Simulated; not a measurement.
# Rb2F8Ag2, a composed functional: a self-consistent calculation at fixed positions

Program: an electronic-structure code (development build), plane waves with its own PAW datasets. The cell is a known structure type with other elements put in, at an estimated volume. It was generated, and needn't be a real material.

## Input

Lengths are in Å, energies in eV and positions fractional. Keys for the starting density, mixing and convergence are left out.

```yaml
crystal:
  lattice:
    - [0.0, 6.193362, 0.0]
    - [6.193362, 0.0, 0.0]
    - [3.096681, 3.096681, -5.937811]
  atoms:
    - { symbol: Rb, position: [0.25, 0.25, 0.5] }
    - { symbol: Rb, position: [0.75, 0.75, 0.5] }
    - { symbol: F, position: [0.781, 0.281, 0.762] }
    - { symbol: F, position: [0.281, 0.457, 0.762] }
    - { symbol: F, position: [0.457, 0.957, 0.762] }
    - { symbol: F, position: [0.957, 0.781, 0.762] }
    - { symbol: F, position: [0.719, 0.543, 0.238] }
    - { symbol: F, position: [0.219, 0.719, 0.238] }
    - { symbol: F, position: [0.043, 0.219, 0.238] }
    - { symbol: F, position: [0.543, 0.043, 0.238] }
    - { symbol: Ag, position: [0.5, 0.0, 0.0] }
    - { symbol: Ag, position: [0.0, 0.5, 0.0] }
kpoints:
  mp_grid: { grid: [4, 4, 3], shift: [0.0, 0.0, 0.0] }
magnetization:
  spin_polarized: false
scf:
  occupations: { method: tetrahedron }
  lower_state_search: "off"
hamiltonian:
  pseudopotentials: { kind: paw }
  xc: { exchange: r2scan, correlation: pbe }
basis:
  ecutwfc: 500
```

## Result

- Free energy: -28239.5514 eV per cell, -2353.2960 eV per atom (its zero depends on the PAW datasets)
- Valence electrons: 112
- k-points at the start of the run: 17
- Spin: not polarised

Electrons near each atom are the smooth valence density's integral over a sphere (radii in Å: Rb 1.40, F 0.96, Ag 1.40). The spheres may overlap, only waves up to 11 Å⁻¹ are summed, and the values aren't ionic charges.

| Atom | Electrons |
|---|---|
| Rb 1 | 7.50 |
| Rb 2 | 7.50 |
| F 3 | 6.67 |
| F 4 | 6.67 |
| F 5 | 6.67 |
| F 6 | 6.67 |
| F 7 | 6.67 |
| F 8 | 6.67 |
| F 9 | 6.67 |
| F 10 | 6.67 |
| Ag 11 | 18.11 |
| Ag 12 | 18.11 |

Long-wave Fourier components of the smooth valence density, as its integral over the cell times exp(-iG·r), in electrons:

| h k l | d, Å | Re | Im |
|---|---|---|---|
| 0 0 1 | 5.938 | 23.0 | 0.00 |
| 1 1 1 | 4.379 | -32.2 | 0.00 |
| 1 -1 0 | 4.379 | -32.2 | 0.00 |
| 1 1 0 | 3.525 | -38.4 | 0.00 |
| 1 1 2 | 3.525 | -38.4 | 0.00 |
| 1 -1 1 | 3.525 | -38.4 | 0.00 |
| 1 -1 -1 | 3.525 | -38.4 | 0.00 |
| 0 2 1 | 3.097 | 14.1 | 0.00 |
| 2 0 1 | 3.097 | 14.1 | 0.00 |
| 0 0 2 | 2.969 | -10.3 | 0.00 |
| 0 2 0 | 2.746 | 14.2 | 0.00 |
| 0 2 2 | 2.746 | 14.2 | 0.00 |
| 2 0 0 | 2.746 | 14.2 | 0.00 |
| 2 0 2 | 2.746 | 14.2 | 0.00 |

This state isn't known to be the ground state.
